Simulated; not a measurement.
# Y2Ba2Fe4O10, PBE: a self-consistent calculation at fixed positions

Program: an electronic-structure code (development build), plane waves with its own PAW datasets. The cell is a slab in vacuum. It was generated, and needn't be a real material.

## Input

Lengths are in Å, energies in eV and positions fractional. Keys for the starting density, mixing and convergence are left out.

```yaml
crystal:
  lattice:
    - [8.61997, 0.0, 0.0]
    - [-0.254085, 3.76105, 0.0]
    - [0.0, 0.0, 18.151163]
  atoms:
    - { symbol: "Y", position: [0.58981, 0.007692, 0.084027] }
    - { symbol: "Y", position: [0.814666, 0.980159, 0.2842] }
    - { symbol: Ba, position: [0.20788, 0.980866, 0.182981] }
    - { symbol: Ba, position: [0.426895, 0.9769, 0.387292] }
    - { symbol: Fe, position: [0.302732, 0.483993, 0.025769] }
    - { symbol: Fe, position: [0.522844, 0.480809, 0.232404] }
    - { symbol: Fe, position: [0.884044, 0.489816, 0.14069] }
    - { symbol: Fe, position: [0.111489, 0.465378, 0.338117] }
    - { symbol: O, position: [0.097854, 0.500673, 0.085367] }
    - { symbol: O, position: [0.316749, 0.485561, 0.287591] }
    - { symbol: O, position: [0.452789, 0.475978, 0.120565] }
    - { symbol: O, position: [0.669048, 0.47645, 0.319564] }
    - { symbol: O, position: [0.736416, 0.493129, 0.044439] }
    - { symbol: O, position: [0.963098, 0.466807, 0.243769] }
    - { symbol: O, position: [0.331871, 0.992633, 0.018892] }
    - { symbol: O, position: [0.559197, 0.989811, 0.2197] }
    - { symbol: O, position: [0.847017, 0.975933, 0.145529] }
    - { symbol: O, position: [0.075792, 0.966695, 0.349552] }
kpoints:
  mp_grid: { grid: [2, 5, 1], shift: [0.0, 0.5, 0.0] }
magnetization:
  spin_polarized: false
scf:
  occupations: { method: fermi_dirac }
  lower_state_search: "off"
hamiltonian:
  pseudopotentials: { kind: paw }
  xc: pbe
basis:
  ecutwfc: 420
```

## Result

- Free energy: -43197.2023 eV per cell, -2399.8446 eV per atom (its zero depends on the PAW datasets)
- Energy extrapolated to zero smearing: -43196.7922 eV per cell
- Valence electrons: 166
- k-points at the start of the run: 6
- Spin: not polarised

Electrons near each atom are the smooth valence density's integral over a sphere (radii in Å: Y 1.40, Ba 1.40, Fe 1.40, O 0.95). The spheres may overlap, only waves up to 11 Å⁻¹ are summed, and the values aren't ionic charges.

| Atom | Electrons |
|---|---|
| Y 1 | 8.87 |
| Y 2 | 8.85 |
| Ba 3 | 7.38 |
| Ba 4 | 7.34 |
| Fe 5 | 15.75 |
| Fe 6 | 16.11 |
| Fe 7 | 15.99 |
| Fe 8 | 15.96 |
| O 9 | 5.48 |
| O 10 | 5.60 |
| O 11 | 5.63 |
| O 12 | 5.62 |
| O 13 | 5.52 |
| O 14 | 5.65 |
| O 15 | 5.60 |
| O 16 | 5.67 |
| O 17 | 5.64 |
| O 18 | 5.60 |

Long-wave Fourier components of the smooth valence density, as the integral over the cell of the density times exp(-iG·r), in electrons:

| h k l | d, Å | Re | Im |
|---|---|---|---|
| 0 0 1 | 18.151 | 41.6 | -117 |
| 0 0 2 | 9.076 | -28.7 | -22.9 |
| 1 0 0 | 8.600 | -7.09 | -8.64 |
| 1 0 1 | 7.772 | -6.71 | 0.22 |
| 1 0 -1 | 7.772 | -13.3 | 0.39 |
| 1 0 2 | 6.243 | 9.59 | -11.0 |
| 1 0 -2 | 6.243 | -23.0 | -23.4 |
| 0 0 3 | 6.050 | 22.8 | -10.9 |
| 1 0 3 | 4.949 | -8.52 | -31.8 |
| 1 0 -3 | 4.949 | 7.52 | -21.0 |
| 0 0 4 | 4.538 | -1.71 | -30.6 |
| 2 0 0 | 4.300 | 4.36 | 5.12 |
| 2 0 1 | 4.184 | -15.3 | 4.91 |
| 2 0 -1 | 4.184 | -10.2 | 33.3 |

This state isn't known to be the ground state. Spin polarisation was switched off, and a magnetic state may lie much lower.
